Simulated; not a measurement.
# Al5Ni4La2, PBE: a self-consistent calculation at fixed positions

Program: an electronic-structure code (development build), plane waves with its own PAW datasets. The cell is a crystal's, with a point defect. It was generated, and needn't be a real material.

## Input

Lengths are in Å, energies in eV and positions fractional. Keys for the starting density, mixing and convergence are left out.

```yaml
crystal:
  lattice:
    - [5.008086, 4.024391, -0.014211]
    - [4.959845, -3.961746, 0.090932]
    - [-0.038744, 0.068951, -5.230296]
  atoms:
    - { symbol: Al, position: [0.533527, 0.108263, 0.288538] }
    - { symbol: Al, position: [0.884649, 0.503933, 0.23417] }
    - { symbol: Al, position: [0.084693, 0.431548, 0.776553] }
    - { symbol: Ni, position: [0.218707, 0.129122, 0.023805] }
    - { symbol: Ni, position: [0.817869, 0.789518, 0.502893] }
    - { symbol: Ni, position: [0.815538, 0.82024, 0.07254] }
    - { symbol: Ni, position: [0.182392, 0.175523, 0.482117] }
    - { symbol: Al, position: [0.012776, 0.982322, 0.741406] }
    - { symbol: Al, position: [0.950249, 0.0831, 0.25735] }
    - { symbol: La, position: [0.633613, 0.330541, 0.785329] }
    - { symbol: La, position: [0.358026, 0.684371, 0.274312] }
kpoints:
  mp_grid: { grid: [3, 3, 4], shift: [0.0, 0.0, 0.0] }
magnetization:
  spin_polarized: false
scf:
  occupations: { method: fermi_dirac }
  lower_state_search: "off"
hamiltonian:
  pseudopotentials: { kind: paw }
  xc: pbe
basis:
  ecutwfc: 420
```

## Result

- Free energy: -38548.3545 eV per cell, -3504.3959 eV per atom (its zero depends on the PAW datasets)
- Energy extrapolated to zero smearing: -38548.2313 eV per cell
- Valence electrons: 109
- k-points at the start of the run: 19
- Spin: not polarised

Electrons near each atom are the smooth valence density's integral over a sphere (radii in Å: Al 1.40, Ni 1.38, La 1.40). The spheres may overlap, only waves up to 11 Å⁻¹ are summed, and the values aren't ionic charges.

| Atom | Electrons |
|---|---|
| Al 1 | 2.27 |
| Al 2 | 2.48 |
| Al 3 | 2.25 |
| Ni 4 | 17.91 |
| Ni 5 | 17.81 |
| Ni 6 | 17.91 |
| Ni 7 | 18.11 |
| Al 8 | 2.52 |
| Al 9 | 2.99 |
| La 10 | 8.29 |
| La 11 | 8.18 |

Long-wave Fourier components of the smooth valence density, as its integral over the cell times exp(-iG·r), in electrons:

| h k l | d, Å | Re | Im |
|---|---|---|---|
| 1 0 0 | 6.270 | 18.4 | -0.07 |
| 0 1 0 | 6.193 | 24.6 | 1.64 |
| 0 0 1 | 5.229 | -1.35 | -13.0 |
| 1 1 0 | 4.983 | -29.4 | -3.73 |
| 0 1 -1 | 4.056 | -7.55 | 4.59 |
| 1 0 1 | 4.038 | -8.72 | -3.34 |
| 1 0 -1 | 3.994 | 0.56 | 1.95 |
| 1 -1 0 | 3.992 | 53.1 | -11.2 |
| 0 1 1 | 3.937 | 16.7 | -7.75 |
| 1 1 -1 | 3.635 | 4.89 | -6.20 |
| 1 1 1 | 3.580 | 2.71 | 7.15 |
| 1 -1 1 | 3.214 | 2.72 | -13.3 |
| 2 0 0 | 3.135 | -40.1 | 4.93 |
| 1 -1 -1 | 3.133 | -9.43 | 2.65 |

This state isn't known to be the ground state.
